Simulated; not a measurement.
# PrF5, PBEsol with spin-orbit coupling: a self-consistent calculation at fixed positions

Program: an electronic-structure code (development build), plane waves with its own PAW datasets. The cell is a known structure type with other elements put in, at an estimated volume. It was generated, and needn't be a real material.

## Input

Lengths are in Å, energies in eV and positions fractional. Keys for the starting density, mixing and convergence are left out.

```yaml
crystal:
  lattice:
    - [0.0, 0.0, 4.56085]
    - [3.325237, -3.325237, 2.280425]
    - [3.325237, 3.325237, -2.280425]
  atoms:
    - { symbol: Pr, position: [0.0, 0.0, 0.0], spin: 2, spin_axis: [0.63624, 0.63624, -0.43633] }
    - { symbol: F, position: [0.113, 0.172, 0.398] }
    - { symbol: F, position: [0.285, 0.602, 0.172] }
    - { symbol: F, position: [0.887, 0.828, 0.602] }
    - { symbol: F, position: [0.715, 0.398, 0.828] }
    - { symbol: F, position: [0.5, 0.0, 0.0] }
kpoints:
  mp_grid: { grid: [5, 4, 4], shift: [0.5, 0.5, 0.5] }
magnetization:
  noncollinear: true
  spin_orbit: true
scf:
  occupations: { method: fermi_dirac, width: 0.0297 }
hamiltonian:
  pseudopotentials: { kind: paw_fr }
  xc: pbesol
basis:
  ecutwfc: 420
```

## Result

- Free energy: -10854.2551 eV per cell, -1809.0425 eV per atom (its zero depends on the PAW datasets)
- Energy extrapolated to zero smearing: -10854.2551 eV per cell
- Valence electrons: 48
- k-points at the start of the run: 40
- Spin: spinor wavefunctions, with every site's spin moment under 0.01 μB

Electrons near each atom are the smooth valence density's integral over a sphere (radii in Å: Pr 1.40, F 0.96). The spheres may overlap, only waves up to 11 Å⁻¹ are summed, and the values aren't ionic charges.

| Atom | Electrons |
|---|---|
| Pr 1 | 10.83 |
| F 2 | 6.61 |
| F 3 | 6.61 |
| F 4 | 6.61 |
| F 5 | 6.61 |
| F 6 | 6.66 |

Long-wave Fourier components of the smooth valence density, as its integral over the cell times exp(-iG·r), in electrons:

| h k l | d, Å | Re | Im |
|---|---|---|---|
| 0 0 1 | 4.703 | 10.7 | 0.00 |
| 0 1 0 | 4.703 | 10.7 | 0.00 |
| 1 0 0 | 3.761 | 7.60 | 0.00 |
| 1 0 -1 | 3.761 | 7.60 | 0.00 |
| 1 1 0 | 3.761 | 7.60 | 0.00 |
| 1 1 -1 | 3.761 | 7.60 | 0.00 |
| 0 1 1 | 3.325 | 3.38 | 0.00 |
| 0 1 -1 | 3.325 | 3.38 | 0.00 |
| 1 0 1 | 2.491 | -19.7 | 0.00 |
| 1 0 -2 | 2.491 | 4.10 | 0.00 |
| 1 1 1 | 2.491 | 4.10 | 0.00 |
| 1 1 -2 | 2.491 | -19.7 | 0.00 |
| 1 2 0 | 2.491 | -19.7 | 0.00 |
| 1 2 -1 | 2.491 | 4.10 | 0.00 |

This state isn't known to be the ground state. An open f shell has many self-consistent states, and a run often ends in a higher one.
